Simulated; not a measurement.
# Re2F12Rb4, r2SCAN +U: a self-consistent calculation at fixed positions

Program: an electronic-structure code (development build), plane waves with its own PAW datasets. The cell is a slab in vacuum. It was generated, and needn't be a real material.

## Input

Lengths are in Å, energies in eV and positions fractional. Keys for the starting density, mixing and convergence are left out.

```yaml
crystal:
  lattice:
    - [7.721133, 0.0, 0.0]
    - [-2.264199, 5.355111, 0.0]
    - [0.0, 0.0, 15.515544]
  atoms:
    - { symbol: Re, position: [0.336976, 0.138845, 0.17429] }
    - { symbol: Re, position: [0.782568, 0.329898, 0.395556] }
    - { symbol: F, position: [0.524065, 0.987572, 0.188089] }
    - { symbol: F, position: [0.967256, 0.176383, 0.404449] }
    - { symbol: F, position: [0.527901, 0.472785, 0.185082] }
    - { symbol: F, position: [0.955587, 0.649186, 0.404749] }
    - { symbol: F, position: [0.822533, 0.894319, 0.068241] }
    - { symbol: F, position: [0.262029, 0.085873, 0.286892] }
    - { symbol: F, position: [0.423646, 0.200136, 0.053797] }
    - { symbol: F, position: [0.859738, 0.387759, 0.270757] }
    - { symbol: F, position: [0.148775, 0.808462, 0.155516] }
    - { symbol: F, position: [0.590763, 0.99197, 0.376615] }
    - { symbol: F, position: [0.155894, 0.282687, 0.157582] }
    - { symbol: F, position: [0.585922, 0.466722, 0.375653] }
    - { symbol: Rb, position: [0.840043, 0.400595, 0.094187] }
    - { symbol: Rb, position: [0.28193, 0.582652, 0.310311] }
    - { symbol: Rb, position: [0.394192, 0.686176, 0.034681] }
    - { symbol: Rb, position: [0.831494, 0.873369, 0.253917] }
kpoints:
  mp_grid: { grid: [3, 4, 1], shift: [0.5, 0.0, 0.0] }
magnetization:
  spin_polarized: false
scf:
  occupations: { method: gaussian, width: 0.2157 }
  lower_state_search: "off"
hamiltonian:
  pseudopotentials: { kind: paw }
  xc: r2scan
  hubbard:
    projectors: all-electron-ortho-atomic
    sites: [{ species: Re, l: d, u_eff: 3.02 }]
basis:
  ecutwfc: 500
```

## Result

- Free energy: -44593.2964 eV per cell, -2477.4054 eV per atom (its zero depends on the PAW datasets)
- Energy extrapolated to zero smearing: -44593.1853 eV per cell
- Valence electrons: 150
- k-points at the start of the run: 7
- Spin: not polarised

Electrons near each atom are the smooth valence density's integral over a sphere (radii in Å: Re 1.40, F 0.96, Rb 1.40). The spheres may overlap, only waves up to 11 Å⁻¹ are summed, and the values aren't ionic charges.

| Atom | Electrons |
|---|---|
| Re 1 | 14.43 |
| Re 2 | 14.02 |
| F 3 | 6.76 |
| F 4 | 6.75 |
| F 5 | 6.77 |
| F 6 | 6.80 |
| F 7 | 6.67 |
| F 8 | 6.80 |
| F 9 | 6.76 |
| F 10 | 6.73 |
| F 11 | 6.77 |
| F 12 | 6.74 |
| F 13 | 6.79 |
| F 14 | 6.74 |
| Rb 15 | 7.46 |
| Rb 16 | 7.46 |
| Rb 17 | 7.45 |
| Rb 18 | 7.47 |

Eigenvalues of the Hubbard occupation matrices (for one spin):

- Re 1 5d: 0.23 0.30 0.31 0.52 0.99
- Re 2 5d: 0.20 0.21 0.30 0.73 0.99

Long-wave Fourier components of the smooth valence density, as its integral over the cell times exp(-iG·r), in electrons:

| h k l | d, Å | Re | Im |
|---|---|---|---|
| 0 0 1 | 15.515 | 9.37 | -106 |
| 0 0 2 | 7.758 | -20.2 | -3.49 |
| 1 0 0 | 7.112 | -6.78 | 5.86 |
| 1 0 1 | 6.465 | -13.6 | -16.2 |
| 1 0 -1 | 6.465 | -13.8 | -25.3 |
| 1 -1 0 | 5.408 | -7.53 | -15.0 |
| 0 1 0 | 5.355 | 1.13 | -21.2 |
| 1 0 2 | 5.242 | -22.6 | 23.0 |
| 1 0 -2 | 5.242 | 28.4 | 1.84 |
| 0 0 3 | 5.172 | 2.48 | -31.2 |
| 1 -1 1 | 5.107 | -1.08 | 0.50 |
| 1 -1 -1 | 5.107 | 26.0 | -6.58 |
| 0 1 1 | 5.062 | -6.60 | 2.67 |
| 0 1 -1 | 5.062 | 27.1 | 8.23 |

This state isn't known to be the ground state.
